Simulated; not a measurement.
# CrHF, PBE0: a self-consistent calculation at fixed positions

Program: an electronic-structure code (development build), plane waves with its own PAW datasets. The system is an isolated atom, molecule or cluster in a periodic box.

## Input

Lengths are in Å, energies in eV and positions fractional. Keys for the starting density, mixing and convergence are left out.

```yaml
crystal:
  lattice:
    - [14.383199, 0.0, 0.0]
    - [0.0, 12.382767, 0.0]
    - [0.0, 0.0, 12.383597]
  atoms:
    - { symbol: Cr, position: [0.504861213, 0.535345102, 0.464623763] }
    - { symbol: H, position: [0.400030169, 0.464654898, 0.476786349] }
    - { symbol: F, position: [0.599969831, 0.46631996, 0.535376237] }
kpoints:
  mp_grid: { grid: [1, 1, 1], shift: [0, 0, 0] }
magnetization:
  spin_polarized: false
scf:
  occupations: { method: gaussian, width: 0.1465 }
hamiltonian:
  pseudopotentials: { kind: paw }
  xc: pbe0
basis:
  ecutwfc: 420
```

## Result

- Free energy: -4195.7498 eV per cell, -1398.5833 eV per atom (its zero depends on the PAW datasets)
- Valence electrons: 22
- k-points at the start of the run: 1
- Spin: not polarised

Electrons near each atom are the smooth valence density's integral over a sphere (radii in Å: Cr 1.40, H 0.66, F 0.96). The spheres may overlap, only waves up to 11 Å⁻¹ are summed, and the values aren't ionic charges.

| Atom | Electrons |
|---|---|
| Cr 1 | 13.08 |
| H 2 | 0.62 |
| F 3 | 6.70 |

Long-wave Fourier components of the smooth valence density, as its integral over the cell times exp(-iG·r), in electrons:

| h k l | d, Å | Re | Im |
|---|---|---|---|
| 1 0 0 | 14.383 | -20.0 | 3.98 |
| 0 0 1 | 12.384 | -21.0 | -1.41 |
| 0 1 0 | 12.383 | -21.0 | 1.03 |
| 1 0 1 | 9.384 | 18.1 | -2.15 |
| 1 0 -1 | 9.384 | 20.0 | -5.45 |
| 1 1 0 | 9.384 | 19.7 | -5.16 |
| 1 -1 0 | 9.384 | 18.4 | -2.48 |
| 0 1 1 | 8.756 | 20.9 | 0.36 |
| 0 1 -1 | 8.756 | 19.1 | -2.31 |
| 1 1 1 | 7.479 | -18.7 | 3.60 |
| 1 1 -1 | 7.479 | -18.9 | 6.25 |
| 1 -1 1 | 7.479 | -15.8 | 0.58 |
| 1 -1 -1 | 7.479 | -19.3 | 4.18 |
| 2 0 0 | 7.192 | 14.9 | -6.34 |

A later search on this cell and these settings reached a state 47 meV per atom lower, so the state above isn't the ground state.
